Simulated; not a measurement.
# H4Se8Ga, PBE: a self-consistent calculation at fixed positions

Program: an electronic-structure code (development build), plane waves with its own PAW datasets. The cell is a slab in vacuum. It was generated, and needn't be a real material.

## Input

Lengths are in Å, energies in eV and positions fractional. Keys for the starting density, mixing and convergence are left out.

```yaml
crystal:
  lattice:
    - [6.771354, 0.0, 0.0]
    - [2.987629, -5.821419, 0.0]
    - [0.0, 0.0, 17.887849]
  atoms:
    - { symbol: H, position: [0.578706, 0.576026, 0.151992] }
    - { symbol: H, position: [0.697736, 0.667142, 0.277685] }
    - { symbol: H, position: [0.586588, 0.930221, 0.141291] }
    - { symbol: H, position: [0.960869, 0.586693, 0.145926] }
    - { symbol: Se, position: [0.877221, 0.887819, 0.228235] }
    - { symbol: Se, position: [0.677491, 0.676281, 0.056968] }
    - { symbol: Se, position: [0.934597, 0.300733, 0.23764] }
    - { symbol: Se, position: [0.359675, 0.894059, 0.229884] }
    - { symbol: Se, position: [0.234204, 0.208337, 0.077551] }
    - { symbol: Se, position: [0.349037, 0.35431, 0.208891] }
    - { symbol: Se, position: [0.244876, 0.664871, 0.078041] }
    - { symbol: Se, position: [0.695388, 0.173079, 0.064225] }
    - { symbol: Ga, position: [0.029366, 0.04231, 0.026983] }
kpoints:
  mp_grid: { grid: [3, 3, 1], shift: [0.5, 0.5, 0.0] }
magnetization:
  spin_polarized: false
scf:
  occupations: { method: fermi_dirac }
  lower_state_search: "off"
hamiltonian:
  pseudopotentials: { kind: paw }
  xc: pbe
basis:
  ecutwfc: 420
```

## Result

- Free energy: -47588.2616 eV per cell, -3660.6355 eV per atom (its zero depends on the PAW datasets)
- Energy extrapolated to zero smearing: -47588.0950 eV per cell
- Valence electrons: 145
- k-points at the start of the run: 5
- Spin: not polarised

Electrons near each atom are the smooth valence density's integral over a sphere (radii in Å: H 0.66, Se 1.40, Ga 1.40). The spheres may overlap, only waves up to 11 Å⁻¹ are summed, and the values aren't ionic charges.

| Atom | Electrons |
|---|---|
| H 1 | 0.46 |
| H 2 | 0.46 |
| H 3 | 0.46 |
| H 4 | 0.44 |
| Se 5 | 14.55 |
| Se 6 | 14.62 |
| Se 7 | 14.58 |
| Se 8 | 14.58 |
| Se 9 | 14.84 |
| Se 10 | 14.60 |
| Se 11 | 14.76 |
| Se 12 | 15.00 |
| Ga 13 | 12.40 |

Long-wave Fourier components of the smooth valence density, as its integral over the cell times exp(-iG·r), in electrons:

| h k l | d, Å | Re | Im |
|---|---|---|---|
| 0 0 1 | 17.888 | 80.8 | -94.4 |
| 0 0 2 | 8.944 | -8.55 | -70.3 |
| 1 0 0 | 6.024 | 7.13 | -9.34 |
| 0 0 3 | 5.963 | -1.23 | -9.88 |
| 0 1 0 | 5.821 | 15.5 | -9.26 |
| 1 0 1 | 5.709 | -7.47 | -8.89 |
| 1 0 -1 | 5.709 | 10.0 | -0.72 |
| 1 1 0 | 5.678 | 6.50 | -4.79 |
| 0 1 1 | 5.536 | 1.44 | -13.4 |
| 0 1 -1 | 5.536 | 14.2 | 3.50 |
| 1 1 1 | 5.412 | 6.79 | 0.02 |
| 1 1 -1 | 5.412 | 9.66 | -2.24 |
| 1 0 2 | 4.997 | -12.4 | 9.35 |
| 1 0 -2 | 4.997 | 7.30 | 1.19 |

This state isn't known to be the ground state.
